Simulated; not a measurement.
# Eu2Cl2O4H4Si, r2SCAN: a self-consistent calculation at fixed positions

Program: an electronic-structure code (development build), plane waves with its own PAW datasets. The cell is a crystal's, with a point defect. It was generated, and needn't be a real material.

## Input

Lengths are in Å, energies in eV and positions fractional. Keys for the starting density, mixing and convergence are left out.

```yaml
crystal:
  lattice:
    - [6.49823, 0.01553, 0.001392]
    - [0.009534, 4.017409, 0.037414]
    - [-2.665733, 0.05535, 6.601561]
  atoms:
    - { symbol: Eu, position: [0.317105, 0.256793, 0.14111] }
    - { symbol: Eu, position: [0.696323, 0.748177, 0.874113] }
    - { symbol: Cl, position: [0.233504, 0.746789, 0.430262] }
    - { symbol: Cl, position: [0.744922, 0.237438, 0.554102] }
    - { symbol: O, position: [0.10075, 0.746921, 0.917695] }
    - { symbol: O, position: [0.896541, 0.24514, 0.086069] }
    - { symbol: O, position: [0.56354, 0.73967, 0.158042] }
    - { symbol: O, position: [0.43793, 0.251238, 0.838729] }
    - { symbol: H, position: [0.061838, 0.770859, 0.760831] }
    - { symbol: H, position: [0.936914, 0.253168, 0.234344] }
    - { symbol: H, position: [0.676176, 0.737791, 0.301615] }
    - { symbol: H, position: [0.322104, 0.254702, 0.696893] }
    - { symbol: Si, position: [0.007593, 0.115697, 0.459988] }
kpoints:
  mp_grid: { grid: [3, 5, 3], shift: [0.5, 0.0, 0.0] }
magnetization:
  spin_polarized: false
scf:
  occupations: { method: fermi_dirac, width: 0.0118 }
  lower_state_search: standard
hamiltonian:
  pseudopotentials: { kind: paw }
  xc: r2scan
basis:
  ecutwfc: 500
```

## Result

- Free energy: -22698.0928 eV per cell, -1746.0071 eV per atom (its zero depends on the PAW datasets)
- Energy extrapolated to zero smearing: -22698.0872 eV per cell
- Valence electrons: 80
- k-points at the start of the run: 23
- Spin: not polarised

Electrons near each atom are the smooth valence density's integral over a sphere (radii in Å: Eu 1.40, Cl 1.28, O 0.95, H 0.66, Si 1.40). The spheres may overlap, only waves up to 11 Å⁻¹ are summed, and the values aren't ionic charges.

| Atom | Electrons |
|---|---|
| Eu 1 | 14.56 |
| Eu 2 | 14.56 |
| Cl 3 | 6.35 |
| Cl 4 | 6.36 |
| O 5 | 5.76 |
| O 6 | 5.82 |
| O 7 | 5.81 |
| O 8 | 5.80 |
| H 9 | 0.88 |
| H 10 | 1.13 |
| H 11 | 0.97 |
| H 12 | 0.98 |
| Si 13 | 3.68 |

Long-wave Fourier components of the smooth valence density, as its integral over the cell times exp(-iG·r), in electrons:

| h k l | d, Å | Re | Im |
|---|---|---|---|
| 0 0 1 | 6.601 | 21.2 | -2.28 |
| 1 0 0 | 6.026 | -7.79 | 0.38 |
| 1 0 -1 | 5.619 | 7.10 | 1.24 |
| 0 1 0 | 4.017 | 0.74 | -1.39 |
| 1 0 1 | 3.798 | -16.5 | 1.16 |
| 1 0 -2 | 3.499 | 15.5 | 0.45 |
| 0 1 1 | 3.460 | -11.6 | 2.43 |
| 0 1 -1 | 3.403 | 7.96 | 1.65 |
| 1 1 0 | 3.360 | -8.42 | 1.05 |
| 1 -1 0 | 3.325 | 11.6 | 0.18 |
| 0 0 2 | 3.301 | 3.07 | 1.23 |
| 1 -1 -1 | 3.276 | 8.54 | -0.26 |
| 1 1 -1 | 3.260 | -9.93 | 1.28 |
| 2 0 -1 | 3.236 | -6.89 | 1.67 |

This state isn't known to be the ground state.
